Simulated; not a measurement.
# CuC2N2S2, r2SCAN: a self-consistent calculation at fixed positions

Program: an electronic-structure code (development build), plane waves with its own PAW datasets. The cell is a slab in vacuum. It was generated, and needn't be a real material.

## Input

Lengths are in Å, energies in eV and positions fractional. Keys for the starting density, mixing and convergence are left out.

```yaml
crystal:
  lattice:
    - [6.04967, 0.0, 0.0]
    - [2.007126, 12.639845, 0.0]
    - [0.0, 0.0, 9.780438]
  atoms:
    - { symbol: Cu, position: [0.009167, 0.314874, 0.132867] }
    - { symbol: C, position: [0.79694, 0.564138, 0.145208] }
    - { symbol: C, position: [0.217825, 0.065567, 0.116998] }
    - { symbol: "N", position: [0.164282, 0.99301, 0.059781] }
    - { symbol: "N", position: [0.845313, 0.223711, 0.025144] }
    - { symbol: S, position: [0.716179, 0.467286, 0.059622] }
    - { symbol: S, position: [0.28442, 0.754673, 0.031794] }
kpoints:
  mp_grid: { grid: [3, 2, 1], shift: [0.5, 0.5, 0.0] }
magnetization:
  spin_polarized: false
scf:
  occupations: { method: fermi_dirac }
  lower_state_search: "off"
hamiltonian:
  pseudopotentials: { kind: paw }
  xc: r2scan
basis:
  ecutwfc: 500
```

## Result

- Free energy: -9696.7288 eV per cell, -1385.2470 eV per atom (its zero depends on the PAW datasets)
- Energy extrapolated to zero smearing: -9696.4576 eV per cell
- Valence electrons: 49
- k-points at the start of the run: 3
- Spin: not polarised

Electrons near each atom are the smooth valence density's integral over a sphere (radii in Å: Cu 1.40, C 1.06, N 1.02, S 1.32). The spheres may overlap, only waves up to 11 Å⁻¹ are summed, and the values aren't ionic charges.

| Atom | Electrons |
|---|---|
| Cu 1 | 18.17 |
| C 2 | 3.47 |
| C 3 | 4.35 |
| N 4 | 5.15 |
| N 5 | 4.19 |
| S 6 | 5.54 |
| S 7 | 4.67 |

Long-wave Fourier components of the smooth valence density, as the integral over the cell of the density times exp(-iG·r), in electrons:

| h k l | d, Å | Re | Im |
|---|---|---|---|
| 0 1 0 | 12.640 | -6.68 | -17.0 |
| 0 0 1 | 9.780 | 37.2 | -24.7 |
| 0 1 1 | 7.735 | -15.5 | -5.99 |
| 0 1 -1 | 7.735 | 8.33 | -17.1 |
| 0 2 0 | 6.320 | -7.44 | 8.57 |
| 1 0 0 | 5.975 | 22.0 | -1.15 |
| 1 1 0 | 5.762 | 2.38 | -32.5 |
| 0 2 1 | 5.308 | 0.72 | 9.70 |
| 0 2 -1 | 5.308 | -11.6 | 2.15 |
| 1 -1 0 | 5.101 | -9.03 | 5.50 |
| 1 0 1 | 5.099 | 14.9 | -15.6 |
| 1 0 -1 | 5.099 | 15.6 | 13.1 |
| 1 1 1 | 4.965 | -13.6 | -19.1 |
| 1 1 -1 | 4.965 | 23.4 | -28.5 |

This state isn't known to be the ground state.
